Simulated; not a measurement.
# Ti6C4SiAl, PBE: a self-consistent calculation at fixed positions

Program: an electronic-structure code (development build), plane waves with its own PAW datasets. The cell is a crystal's, with a point defect. It was generated, and needn't be a real material.

## Input

Lengths are in Å, energies in eV and positions fractional. Keys for the starting density, mixing and convergence are left out.

```yaml
crystal:
  lattice:
    - [1.479324, 2.62889, 0.035007]
    - [-1.471767, 2.624527, -0.037869]
    - [0.444325, -0.010071, 19.05714]
  atoms:
    - { symbol: Ti, position: [0.988134, 0.992345, 0.001728] }
    - { symbol: Ti, position: [0.009216, 0.003957, 0.49966] }
    - { symbol: C, position: [0.313276, 0.345605, 0.567963] }
    - { symbol: C, position: [0.65256, 0.664786, 0.071117] }
    - { symbol: C, position: [0.360604, 0.332878, 0.930011] }
    - { symbol: C, position: [0.662013, 0.648415, 0.429077] }
    - { symbol: Ti, position: [0.343043, 0.301066, 0.128456] }
    - { symbol: Ti, position: [0.658462, 0.684198, 0.629998] }
    - { symbol: Ti, position: [0.328402, 0.337832, 0.372904] }
    - { symbol: Ti, position: [0.645162, 0.679461, 0.870489] }
    - { symbol: Si, position: [0.981067, 0.030351, 0.24862] }
    - { symbol: Al, position: [0.978424, 0.025812, 0.748003] }
kpoints:
  mp_grid: { grid: [7, 7, 1], shift: [0.5, 0.5, 0.5] }
magnetization:
  spin_polarized: false
scf:
  occupations: { method: fermi_dirac }
  lower_state_search: "off"
hamiltonian:
  pseudopotentials: { kind: paw }
  xc: pbe
basis:
  ecutwfc: 420
```

## Result

- Free energy: -17183.6528 eV per cell, -1431.9711 eV per atom (its zero depends on the PAW datasets)
- Energy extrapolated to zero smearing: -17183.5816 eV per cell
- Valence electrons: 95
- k-points at the start of the run: 25
- Spin: not polarised

Electrons near each atom are the smooth valence density's integral over a sphere (radii in Å: Ti 1.40, C 1.06, Si 1.40, Al 1.40). The spheres may overlap, only waves up to 11 Å⁻¹ are summed, and the values aren't ionic charges.

| Atom | Electrons |
|---|---|
| Ti 1 | 11.54 |
| Ti 2 | 11.58 |
| C 3 | 4.01 |
| C 4 | 4.08 |
| C 5 | 4.01 |
| C 6 | 4.08 |
| Ti 7 | 11.52 |
| Ti 8 | 11.38 |
| Ti 9 | 11.51 |
| Ti 10 | 11.43 |
| Si 11 | 3.14 |
| Al 12 | 2.15 |

Long-wave Fourier components of the smooth valence density, as its integral over the cell times exp(-iG·r), in electrons:

| h k l | d, Å | Re | Im |
|---|---|---|---|
| 0 0 1 | 19.040 | -0.07 | -1.02 |
| 0 0 2 | 9.520 | 24.1 | -0.26 |
| 0 0 3 | 6.347 | -0.27 | -0.18 |
| 0 0 4 | 4.760 | -17.5 | 0.25 |
| 0 0 5 | 3.808 | 0.00 | -1.74 |
| 0 0 6 | 3.173 | 8.59 | -0.74 |
| 0 0 7 | 2.720 | 0.12 | 1.21 |
| 1 1 0 | 2.627 | -3.36 | -0.43 |
| 1 1 -1 | 2.603 | -12.3 | 0.92 |
| 1 1 1 | 2.602 | 12.7 | 0.87 |
| 1 0 0 | 2.575 | -4.63 | -0.36 |
| 0 1 0 | 2.568 | -1.42 | 0.05 |
| 1 0 1 | 2.565 | -13.6 | 0.10 |
| 0 1 -1 | 2.559 | 14.9 | 0.45 |

This state isn't known to be the ground state.
